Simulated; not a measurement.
# Cu2I2, a composed functional +U: a self-consistent calculation at fixed positions

Program: an electronic-structure code (development build), plane waves with its own PAW datasets. The cell matches entry 1541523 of the Crystallography Open Database, at 1.006 times its volume per atom.

## Input

Lengths are in Å, energies in eV and positions fractional. Keys for the starting density, mixing and convergence are left out.

```yaml
crystal:
  lattice:
    - [3.02218762, 6.04437523, 3.02218762]
    - [3.02218762, 0.0, 3.02218762]
    - [-3.02218762, 0.0, 3.02218762]
  atoms:
    - { symbol: Cu, position: [0.25, 0.25, 0.0] }
    - { symbol: Cu, position: [0.75, 0.25, 0.5] }
    - { symbol: I, position: [0.0, 0.0, 0.0] }
    - { symbol: I, position: [0.5, 0.0, 0.5] }
kpoints:
  mp_grid: { grid: [3, 5, 4], shift: [0.5, 0.0, 0.5] }
magnetization:
  spin_polarized: false
scf:
  occupations: { method: fermi_dirac }
hamiltonian:
  pseudopotentials: { kind: paw }
  xc:
    exchange: { pbe: { weight: 1.0, kappa: 0.605, mu: 0.1496 } }
    correlation: { pbe: 1.0 }
  hubbard:
    projectors: all-electron-ortho-atomic
    sites: [{ species: Cu, l: d, u: 3.9, j: 0.42 }]
basis:
  ecutwfc: 420
```

## Result

- Free energy: -28076.5763 eV per cell, -7019.1441 eV per atom (its zero depends on the PAW datasets)
- Energy extrapolated to zero smearing: -28076.5763 eV per cell
- Valence electrons: 72
- k-points at the start of the run: 16
- Spin: not polarised

Electrons near each atom are the smooth valence density's integral over a sphere (radii in Å: Cu 1.40, I 1.40). The spheres may overlap, only waves up to 11 Å⁻¹ are summed, and the values aren't ionic charges.

| Atom | Electrons |
|---|---|
| Cu 1 | 18.47 |
| Cu 2 | 18.47 |
| I 3 | 15.19 |
| I 4 | 15.19 |

Eigenvalues of the Hubbard occupation matrices (for one spin):

- Cu 1 3d: 0.99 0.99 0.99 0.99 0.99
- Cu 2 3d: 0.99 0.99 0.99 0.99 0.99

Long-wave Fourier components of the smooth valence density, as its integral over the cell times exp(-iG·r), in electrons:

| h k l | d, Å | Re | Im |
|---|---|---|---|
| 0 1 0 | 3.490 | 22.7 | -31.0 |
| 1 0 1 | 3.490 | 22.7 | -31.0 |
| 1 0 -1 | 3.490 | 22.7 | -31.0 |
| 2 1 0 | 3.490 | 22.7 | 31.0 |
| 1 1 -1 | 3.022 | -8.97 | 0.00 |
| 1 1 1 | 3.022 | -8.97 | 0.00 |
| 2 0 0 | 3.022 | -8.97 | 0.00 |
| 2 2 0 | 2.137 | 38.2 | 0.00 |
| 0 0 2 | 2.137 | 38.2 | 0.00 |
| 1 -1 1 | 2.137 | 38.2 | 0.00 |
| 1 -1 -1 | 2.137 | 38.2 | 0.00 |
| 3 1 1 | 2.137 | 38.2 | 0.00 |
| 3 1 -1 | 2.137 | 38.2 | 0.00 |
| 0 1 2 | 1.822 | 11.4 | -21.1 |

This state isn't known to be the ground state.
